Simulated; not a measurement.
# BiO, a composed functional: a self-consistent calculation at fixed positions

Program: an electronic-structure code (development build), plane waves with its own PAW datasets. The system is an isolated atom, molecule or cluster in a periodic box.

## Input

Lengths are in Å, energies in eV and positions fractional. Keys for the starting density, mixing and convergence are left out.

```yaml
crystal:
  lattice:
    - [10.442542, 0.0, 0.0]
    - [0.0, 11.388614, 0.0]
    - [0.0, 0.0, 10.489712]
  atoms:
    - { symbol: Bi, position: [0.509145, 0.406182, 0.930229] }
    - { symbol: O, position: [0.634622, 0.554301, 0.974411] }
kpoints:
  mp_grid: { grid: [1, 1, 1], shift: [0.0, 0.0, 0.0] }
magnetization:
  spin_polarized: false
scf:
  occupations: { method: fermi_dirac }
  lower_state_search: "off"
hamiltonian:
  pseudopotentials: { kind: paw }
  xc: { exchange: r2scan, correlation: pbesol }
basis:
  ecutwfc: 500
```

## Result

- Free energy: -12990.4488 eV per cell, -6495.2244 eV per atom (its zero depends on the PAW datasets)
- Energy extrapolated to zero smearing: -12990.3363 eV per cell
- Valence electrons: 21
- k-points at the start of the run: 1
- Spin: not polarised

Electrons near each atom are the smooth valence density's integral over a sphere (radii in Å: Bi 1.40, O 0.95). The spheres may overlap, only waves up to 11 Å⁻¹ are summed, and the values aren't ionic charges.

| Atom | Electrons |
|---|---|
| Bi 1 | 12.63 |
| O 2 | 5.37 |

Long-wave Fourier components of the smooth valence density, as its integral over the cell times exp(-iG·r), in electrons:

| h k l | d, Å | Re | Im |
|---|---|---|---|
| 0 1 0 | 11.389 | -17.4 | -5.58 |
| 0 0 1 | 10.490 | 18.6 | 6.81 |
| 1 0 0 | 10.443 | -17.8 | 5.47 |
| 0 1 1 | 7.716 | -12.7 | -10.1 |
| 0 1 -1 | 7.716 | -18.2 | 0.96 |
| 1 1 0 | 7.697 | 13.5 | 0.98 |
| 1 -1 0 | 7.697 | 15.7 | -10.8 |
| 1 0 1 | 7.401 | -16.7 | -0.98 |
| 1 0 -1 | 7.401 | -14.6 | 11.3 |
| 1 1 1 | 6.205 | 9.99 | 5.14 |
| 1 1 -1 | 6.205 | 13.6 | -4.57 |
| 1 -1 1 | 6.205 | 17.6 | -4.53 |
| 1 -1 -1 | 6.205 | 10.4 | -14.5 |
| 0 2 0 | 5.694 | 9.04 | 7.43 |

This state isn't known to be the ground state.
